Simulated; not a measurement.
# LiBr, PBE: a self-consistent calculation at fixed positions

Program: an electronic-structure code (development build), plane waves with its own PAW datasets. The cell is a crystal's, with a point defect. It was generated, and needn't be a real material.

## Input

Lengths are in Å, energies in eV and positions fractional. Keys for the starting density, mixing and convergence are left out.

```yaml
crystal:
  lattice:
    - [-0.02951, 2.852907, 2.732986]
    - [2.80899, -0.040778, 2.744254]
    - [2.784766, 2.839951, -0.016554]
  atoms:
    - { symbol: Li, position: [0.002674, 0.014872, 0.989935] }
    - { symbol: Br, position: [0.493423, 0.504805, 0.509287] }
kpoints:
  mp_grid: { grid: [6, 6, 6], shift: [0.5, 0.5, 0.5] }
magnetization:
  spin_polarized: false
scf:
  occupations: { method: fermi_dirac, width: 0.0153 }
  lower_state_search: "off"
hamiltonian:
  pseudopotentials: { kind: paw }
  xc: pbe
basis:
  ecutwfc: 420
```

## Result

- Free energy: -2990.9454 eV per cell, -1495.4727 eV per atom (its zero depends on the PAW datasets)
- Energy extrapolated to zero smearing: -2990.9454 eV per cell
- Valence electrons: 10
- k-points at the start of the run: 108
- Spin: not polarised

Electrons near each atom are the smooth valence density's integral over a sphere (radii in Å: Li 1.40, Br 1.40). The spheres may overlap, only waves up to 11 Å⁻¹ are summed, and the values aren't ionic charges.

| Atom | Electrons |
|---|---|
| Li 1 | 2.45 |
| Br 2 | 6.11 |

Long-wave Fourier components of the smooth valence density, as its integral over the cell times exp(-iG·r), in electrons:

| h k l | d, Å | Re | Im |
|---|---|---|---|
| 0 1 0 | 3.270 | -1.49 | -0.08 |
| 1 0 0 | 3.253 | -1.45 | -0.17 |
| 0 0 1 | 3.234 | -1.43 | 0.32 |
| 1 1 1 | 3.209 | -1.39 | 0.07 |
| 1 0 1 | 2.866 | 4.39 | 0.04 |
| 0 1 1 | 2.811 | 4.25 | -0.27 |
| 1 1 0 | 2.747 | 4.09 | -0.17 |
| 1 -1 0 | 2.026 | 2.30 | 0.17 |
| 0 1 -1 | 1.993 | 2.20 | -0.21 |
| 1 1 2 | 1.988 | 2.21 | -0.05 |
| 2 1 1 | 1.973 | 2.16 | -0.10 |
| 1 0 -1 | 1.967 | 2.14 | -0.05 |
| 1 2 1 | 1.963 | 2.12 | -0.26 |
| 1 -1 1 | 1.732 | 1.16 | 0.19 |

This state isn't known to be the ground state.
